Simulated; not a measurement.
# Se8PbMo6, PBE: a self-consistent calculation at fixed positions

Program: an electronic-structure code (development build), plane waves with its own PAW datasets. The cell is a known structure type with other elements put in, then strained and with its atoms displaced. It was generated, and needn't be a real material.

## Input

Lengths are in Å, energies in eV and positions fractional. Keys for the starting density, mixing and convergence are left out.

```yaml
crystal:
  lattice:
    - [4.81721, 2.778173, 3.999576]
    - [-4.81388, 2.784283, 3.991307]
    - [0.006956, -5.558982, 3.993015]
  atoms:
    - { symbol: Se, position: [0.228511, 0.245162, 0.244988] }
    - { symbol: Se, position: [0.738678, 0.763857, 0.793216] }
    - { symbol: Se, position: [0.398323, 0.139993, 0.756049] }
    - { symbol: Se, position: [0.723916, 0.355204, 0.152858] }
    - { symbol: Se, position: [0.129818, 0.744923, 0.338732] }
    - { symbol: Se, position: [0.63078, 0.899428, 0.250091] }
    - { symbol: Se, position: [0.264358, 0.622106, 0.891134] }
    - { symbol: Se, position: [0.849186, 0.249581, 0.589517] }
    - { symbol: Pb, position: [0.998747, 0.024558, 0.047188] }
    - { symbol: Mo, position: [0.200475, 0.449021, 0.525315] }
    - { symbol: Mo, position: [0.544085, 0.216104, 0.426717] }
    - { symbol: Mo, position: [0.402768, 0.591092, 0.214714] }
    - { symbol: Mo, position: [0.758355, 0.599266, 0.454577] }
    - { symbol: Mo, position: [0.426646, 0.72848, 0.56537] }
    - { symbol: Mo, position: [0.573133, 0.422874, 0.766789] }
kpoints:
  mp_grid: { grid: [3, 3, 3], shift: [0.5, 0.5, 0.0] }
magnetization:
  spin_polarized: false
scf:
  occupations: { method: fermi_dirac }
  lower_state_search: "off"
hamiltonian:
  pseudopotentials: { kind: paw }
  xc: pbe
basis:
  ecutwfc: 420
```

## Result

- Free energy: -85398.5006 eV per cell, -5693.2334 eV per atom (its zero depends on the PAW datasets)
- Energy extrapolated to zero smearing: -85398.3972 eV per cell
- Valence electrons: 226
- k-points at the start of the run: 14
- Spin: not polarised

Electrons near each atom are the smooth valence density's integral over a sphere (radii in Å: Se 1.40, Pb 1.40, Mo 1.40). The spheres may overlap, only waves up to 11 Å⁻¹ are summed, and the values aren't ionic charges.

| Atom | Electrons |
|---|---|
| Se 1 | 15.35 |
| Se 2 | 15.07 |
| Se 3 | 15.24 |
| Se 4 | 15.19 |
| Se 5 | 15.46 |
| Se 6 | 15.16 |
| Se 7 | 15.21 |
| Se 8 | 15.26 |
| Pb 9 | 11.95 |
| Mo 10 | 12.87 |
| Mo 11 | 12.98 |
| Mo 12 | 12.98 |
| Mo 13 | 12.74 |
| Mo 14 | 12.97 |
| Mo 15 | 12.92 |

Long-wave Fourier components of the smooth valence density, as the integral over the cell of the density times exp(-iG·r), in electrons:

| h k l | d, Å | Re | Im |
|---|---|---|---|
| 1 0 0 | 6.849 | -33.5 | 0.19 |
| 0 1 0 | 6.845 | -27.2 | -1.52 |
| 0 0 1 | 6.844 | -26.2 | -13.2 |
| 1 0 1 | 4.870 | 1.14 | -13.2 |
| 1 1 0 | 4.868 | 15.2 | 9.24 |
| 0 1 1 | 4.861 | 13.0 | -0.57 |
| 0 1 -1 | 4.818 | 14.1 | 9.34 |
| 1 -1 0 | 4.816 | 4.15 | 8.48 |
| 1 0 -1 | 4.813 | 13.5 | 6.71 |
| 1 1 1 | 3.995 | 16.2 | -2.98 |
| 1 -1 1 | 3.942 | 23.6 | 4.28 |
| 1 1 -1 | 3.939 | 11.5 | 6.00 |
| 1 -1 -1 | 3.934 | 12.6 | -3.02 |
| 2 0 0 | 3.425 | -34.0 | -7.93 |

This state isn't known to be the ground state.
